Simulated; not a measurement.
# S4GeHgCu2, r2SCAN: a self-consistent calculation at fixed positions

Program: an electronic-structure code (development build), plane waves with its own PAW datasets. The cell matches entry 1532032 of the Crystallography Open Database, at 1.023 times its volume per atom.

## Input

Lengths are in Å, energies in eV and positions fractional. Keys for the starting density, mixing and convergence are left out.

```yaml
crystal:
  lattice:
    - [-2.76481994, 2.76481994, 5.31182207]
    - [2.76481994, -2.76481994, 5.31182207]
    - [2.76481994, 2.76481994, -5.31182207]
  atoms:
    - { symbol: S, position: [0.4, 0.4, 0.5358] }
    - { symbol: S, position: [0.6, 0.1358, 0.0] }
    - { symbol: S, position: [0.8642, 0.8642, 0.4642] }
    - { symbol: S, position: [0.1358, 0.6, 0.0] }
    - { symbol: Ge, position: [0.5, 0.5, 0.0] }
    - { symbol: Hg, position: [0.0, 0.0, 0.0] }
    - { symbol: Cu, position: [0.75, 0.25, 0.5] }
    - { symbol: Cu, position: [0.25, 0.75, 0.5] }
kpoints:
  mp_grid: { grid: [4, 4, 5], shift: [0.5, 0.5, 0.5] }
magnetization:
  spin_polarized: true
scf:
  occupations: { method: fermi_dirac, width: 0.024 }
hamiltonian:
  pseudopotentials: { kind: paw }
  xc: r2scan
total_charge: 1
basis:
  ecutwfc: 500
```

## Result

- Free energy: -35027.3235 eV per cell, -4378.4154 eV per atom (its zero depends on the PAW datasets)
- Energy extrapolated to zero smearing: -35027.3182 eV per cell
- Valence electrons: 95
- k-points at the start of the run: 26
- Spin: collinear
- Total spin moment of the cell: about 0.2 μB

Electrons near each atom are the smooth valence density's integral over a sphere (radii in Å: S 1.32, Ge 1.40, Hg 1.40, Cu 1.40). The spheres may overlap, only waves up to 11 Å⁻¹ are summed, and the values aren't ionic charges. The spin moments are the program's own, from other spheres that don't overlap.

| Atom | Electrons | Spin moment, μB |
|---|---|---|
| S 1 | 5.35 | 0.02 |
| S 2 | 5.35 | 0.02 |
| S 3 | 5.35 | 0.02 |
| S 4 | 5.35 | 0.02 |
| Ge 5 | 13.06 | 0.00 |
| Hg 6 | 18.60 | 0.00 |
| Cu 7 | 18.58 | 0.06 |
| Cu 8 | 18.58 | 0.06 |

Long-wave Fourier components of the smooth valence density, as its integral over the cell times exp(-iG·r), in electrons:

| h k l | d, Å | Re | Im |
|---|---|---|---|
| 1 1 -1 | 5.312 | -7.18 | 0.00 |
| 0 1 0 | 4.905 | 3.40 | 0.00 |
| 0 1 -1 | 4.905 | 3.40 | 0.00 |
| 1 0 0 | 4.905 | 3.40 | 0.00 |
| 1 0 -1 | 4.905 | 3.40 | 0.00 |
| 0 0 1 | 3.910 | -6.24 | 0.00 |
| 1 -1 0 | 3.910 | -6.24 | 0.00 |
| 2 0 -1 | 3.149 | 52.4 | -11.0 |
| 0 2 -1 | 3.149 | 52.4 | -11.0 |
| 1 1 0 | 3.149 | 52.4 | 11.0 |
| 1 1 -2 | 3.149 | 52.4 | 11.0 |
| 1 2 -2 | 2.982 | 3.89 | 0.00 |
| 1 2 -1 | 2.982 | 3.89 | 0.00 |
| 2 1 -2 | 2.982 | 3.89 | 0.00 |

This state isn't known to be the ground state.
